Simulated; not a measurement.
# Zr4NiAg, r2SCAN with spin-orbit coupling: a self-consistent calculation at fixed positions

Program: an electronic-structure code (development build), plane waves with its own PAW datasets. The cell is a crystal's, with a point defect. It was generated, and needn't be a real material.

## Input

Lengths are in Å, energies in eV and positions fractional. Keys for the starting density, mixing and convergence are left out.

```yaml
crystal:
  lattice:
    - [0.000139, -0.090561, 3.638731]
    - [5.698337, -4.260541, 1.92213]
    - [3.603871, 4.215012, -1.921765]
  atoms:
    - { symbol: Zr, position: [0.277312, 0.831706, 0.333262] }
    - { symbol: Zr, position: [0.771598, 0.167839, 0.690561] }
    - { symbol: Zr, position: [0.102564, 0.56926, 0.78477] }
    - { symbol: Zr, position: [0.903452, 0.428515, 0.222543] }
    - { symbol: Ni, position: [0.55132, 0.843477, 0.920751], spin: 2, spin_axis: [0.61403, 0.71816, -0.32743] }
    - { symbol: Ag, position: [0.487386, 0.149959, 0.097947] }
kpoints:
  mp_grid: { grid: [6, 3, 4], shift: [0.5, 0.5, 0.0] }
magnetization:
  noncollinear: true
  spin_orbit: true
scf:
  occupations: { method: fermi_dirac }
hamiltonian:
  pseudopotentials: { kind: paw_fr }
  xc: r2scan
basis:
  ecutwfc: 500
```

## Result

- Free energy: -30199.1795 eV per cell, -5033.1966 eV per atom (its zero depends on the PAW datasets)
- Energy extrapolated to zero smearing: -30199.0491 eV per cell
- Valence electrons: 85
- k-points at the start of the run: 72
- Spin: spinor wavefunctions, with every site's spin moment under 0.01 μB

Electrons near each atom are the smooth valence density's integral over a sphere (radii in Å: Zr 1.40, Ni 1.38, Ag 1.40). The spheres may overlap, only waves up to 11 Å⁻¹ are summed, and the values aren't ionic charges.

| Atom | Electrons |
|---|---|
| Zr 1 | 9.70 |
| Zr 2 | 9.73 |
| Zr 3 | 9.83 |
| Zr 4 | 9.86 |
| Ni 5 | 17.55 |
| Ag 6 | 18.34 |

Long-wave Fourier components of the smooth valence density, as its integral over the cell times exp(-iG·r), in electrons:

| h k l | d, Å | Re | Im |
|---|---|---|---|
| 0 1 0 | 7.065 | 11.2 | -0.10 |
| 0 0 1 | 5.492 | 23.6 | -1.21 |
| 0 1 1 | 4.507 | 1.17 | -0.46 |
| 0 1 -1 | 4.184 | 16.1 | 1.26 |
| 0 2 0 | 3.532 | -8.32 | 0.28 |
| 1 1 -1 | 3.396 | -16.2 | 1.05 |
| 1 0 -1 | 3.386 | -13.9 | 0.82 |
| 1 1 0 | 3.358 | -15.3 | -0.13 |
| 1 0 0 | 3.276 | -16.6 | 3.29 |
| 0 2 1 | 3.080 | 1.34 | 0.02 |
| 0 2 -1 | 2.873 | -8.03 | 0.91 |
| 1 2 0 | 2.837 | 13.6 | -2.87 |
| 1 2 -1 | 2.814 | -29.1 | -0.39 |
| 1 -1 -1 | 2.797 | 12.2 | 0.20 |

This state isn't known to be the ground state.
